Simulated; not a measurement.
# Al6F4La2, r2SCAN: a self-consistent calculation at fixed positions

Program: an electronic-structure code (development build), plane waves with its own PAW datasets. The cell is a known structure type with other elements put in, at an estimated volume. It was generated, and needn't be a real material.

## Input

Lengths are in Å, energies in eV and positions fractional. Keys for the starting density, mixing and convergence are left out.

```yaml
crystal:
  lattice:
    - [5.116719, 3.940271, 0.0]
    - [5.116719, -3.940271, 0.0]
    - [0.0, 0.0, -5.167921]
  atoms:
    - { symbol: Al, position: [0.4758, 0.9178, 0.75] }
    - { symbol: Al, position: [0.5242, 0.0822, 0.25] }
    - { symbol: Al, position: [0.9178, 0.4758, 0.25] }
    - { symbol: Al, position: [0.0822, 0.5242, 0.75] }
    - { symbol: F, position: [0.2003, 0.2003, 0.0] }
    - { symbol: F, position: [0.7997, 0.7997, 0.5] }
    - { symbol: F, position: [0.7997, 0.7997, 0.0] }
    - { symbol: F, position: [0.2003, 0.2003, 0.5] }
    - { symbol: Al, position: [0.0601, 0.9399, 0.75] }
    - { symbol: Al, position: [0.9399, 0.0601, 0.25] }
    - { symbol: La, position: [0.6538, 0.3462, 0.75] }
    - { symbol: La, position: [0.3462, 0.6538, 0.25] }
kpoints:
  mp_grid: { grid: [3, 3, 4], shift: [0.0, 0.0, 0.5] }
magnetization:
  spin_polarized: false
scf:
  occupations: { method: fermi_dirac }
  lower_state_search: "off"
hamiltonian:
  pseudopotentials: { kind: paw }
  xc: r2scan
basis:
  ecutwfc: 500
```

## Result

- Free energy: -19008.6571 eV per cell, -1584.0548 eV per atom (its zero depends on the PAW datasets)
- Energy extrapolated to zero smearing: -19008.5491 eV per cell
- Valence electrons: 68
- k-points at the start of the run: 8
- Spin: not polarised

Electrons near each atom are the smooth valence density's integral over a sphere (radii in Å: Al 1.40, F 0.96, La 1.40). The spheres may overlap, only waves up to 11 Å⁻¹ are summed, and the values aren't ionic charges.

| Atom | Electrons |
|---|---|
| Al 1 | 1.91 |
| Al 2 | 1.91 |
| Al 3 | 1.91 |
| Al 4 | 1.91 |
| F 5 | 6.70 |
| F 6 | 6.70 |
| F 7 | 6.70 |
| F 8 | 6.70 |
| Al 9 | 1.97 |
| Al 10 | 1.97 |
| La 11 | 8.27 |
| La 12 | 8.27 |

Long-wave Fourier components of the smooth valence density, as its integral over the cell times exp(-iG·r), in electrons:

| h k l | d, Å | Re | Im |
|---|---|---|---|
| 0 1 0 | 6.244 | 1.95 | 0.00 |
| 1 0 0 | 6.244 | 1.95 | 0.00 |
| 1 1 0 | 5.117 | -7.88 | 0.00 |
| 0 1 1 | 3.981 | 7.35 | 0.00 |
| 0 1 -1 | 3.981 | -7.35 | 0.00 |
| 1 0 1 | 3.981 | -7.35 | 0.00 |
| 1 0 -1 | 3.981 | 7.35 | 0.00 |
| 1 -1 0 | 3.940 | 17.0 | 0.00 |
| 1 -1 1 | 3.133 | 7.83 | 0.00 |
| 1 -1 -1 | 3.133 | -7.83 | 0.00 |
| 1 2 0 | 3.131 | -21.2 | 0.00 |
| 2 1 0 | 3.131 | -21.2 | 0.00 |
| 0 2 0 | 3.122 | -18.6 | 0.00 |
| 2 0 0 | 3.122 | -18.6 | 0.00 |

This state isn't known to be the ground state.
